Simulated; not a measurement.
# La2GeMgO6, a composed functional: a self-consistent calculation at fixed positions

Program: an electronic-structure code (development build), plane waves with its own PAW datasets. The cell is disordered. It was generated, and needn't be a real material.

## Input

Lengths are in Å, energies in eV and positions fractional. Keys for the starting density, mixing and convergence are left out.

```yaml
crystal:
  lattice:
    - [4.613093, 0.038048, -0.198217]
    - [-1.328689, 5.20375, -0.175123]
    - [-0.551594, -0.066834, 5.601061]
  atoms:
    - { symbol: La, position: [0.222132, 0.973409, 0.231355] }
    - { symbol: Ge, position: [0.977869, 0.272405, 0.870789] }
    - { symbol: Mg, position: [0.580718, 0.706239, 0.580022] }
    - { symbol: O, position: [0.612582, 0.324292, 0.655332] }
    - { symbol: O, position: [0.290445, 0.805938, 0.819563] }
    - { symbol: O, position: [0.751015, 0.996403, 0.359011] }
    - { symbol: O, position: [0.081402, 0.99189, 0.683586] }
    - { symbol: O, position: [0.030712, 0.550135, 0.422328] }
    - { symbol: O, position: [0.987348, 0.236861, 0.51907] }
    - { symbol: La, position: [0.585513, 0.53222, 0.071057] }
kpoints:
  mp_grid: { grid: [4, 4, 3], shift: [0.0, 0.5, 0.5] }
magnetization:
  spin_polarized: false
scf:
  occupations: { method: fermi_dirac }
  lower_state_search: "off"
hamiltonian:
  pseudopotentials: { kind: paw }
  xc: { exchange: r2scan, correlation: pbe }
basis:
  ecutwfc: 500
```

## Result

- Free energy: -22159.5748 eV per cell, -2215.9575 eV per atom (its zero depends on the PAW datasets)
- Energy extrapolated to zero smearing: -22159.5299 eV per cell
- Valence electrons: 82
- k-points at the start of the run: 24
- Spin: not polarised

Electrons near each atom are the smooth valence density's integral over a sphere (radii in Å: La 1.40, Ge 1.40, Mg 1.40, O 0.95). The spheres may overlap, only waves up to 11 Å⁻¹ are summed, and the values aren't ionic charges.

| Atom | Electrons |
|---|---|
| La 1 | 8.32 |
| Ge 2 | 13.35 |
| Mg 3 | 9.16 |
| O 4 | 5.63 |
| O 5 | 5.61 |
| O 6 | 5.70 |
| O 7 | 5.61 |
| O 8 | 5.55 |
| O 9 | 5.61 |
| La 10 | 8.34 |

Long-wave Fourier components of the smooth valence density, as its integral over the cell times exp(-iG·r), in electrons:

| h k l | d, Å | Re | Im |
|---|---|---|---|
| 0 0 1 | 5.564 | -8.09 | 10.4 |
| 0 1 0 | 5.212 | 1.53 | -4.03 |
| 1 0 0 | 4.435 | 9.30 | 2.81 |
| 0 1 -1 | 3.913 | -9.30 | -2.30 |
| 1 -1 0 | 3.873 | 0.89 | 9.71 |
| 1 0 -1 | 3.753 | -0.56 | -9.17 |
| 0 1 1 | 3.703 | 3.54 | -7.74 |
| 1 -1 -1 | 3.322 | 4.01 | -2.24 |
| 1 0 1 | 3.240 | 1.15 | -3.16 |
| 1 -1 1 | 3.053 | -6.58 | -3.55 |
| 1 1 0 | 3.033 | 11.0 | -23.4 |
| 1 1 -1 | 2.828 | -8.31 | -13.7 |
| 0 0 2 | 2.782 | 0.48 | 2.75 |
| 0 2 0 | 2.606 | -6.65 | 2.30 |

This state isn't known to be the ground state.
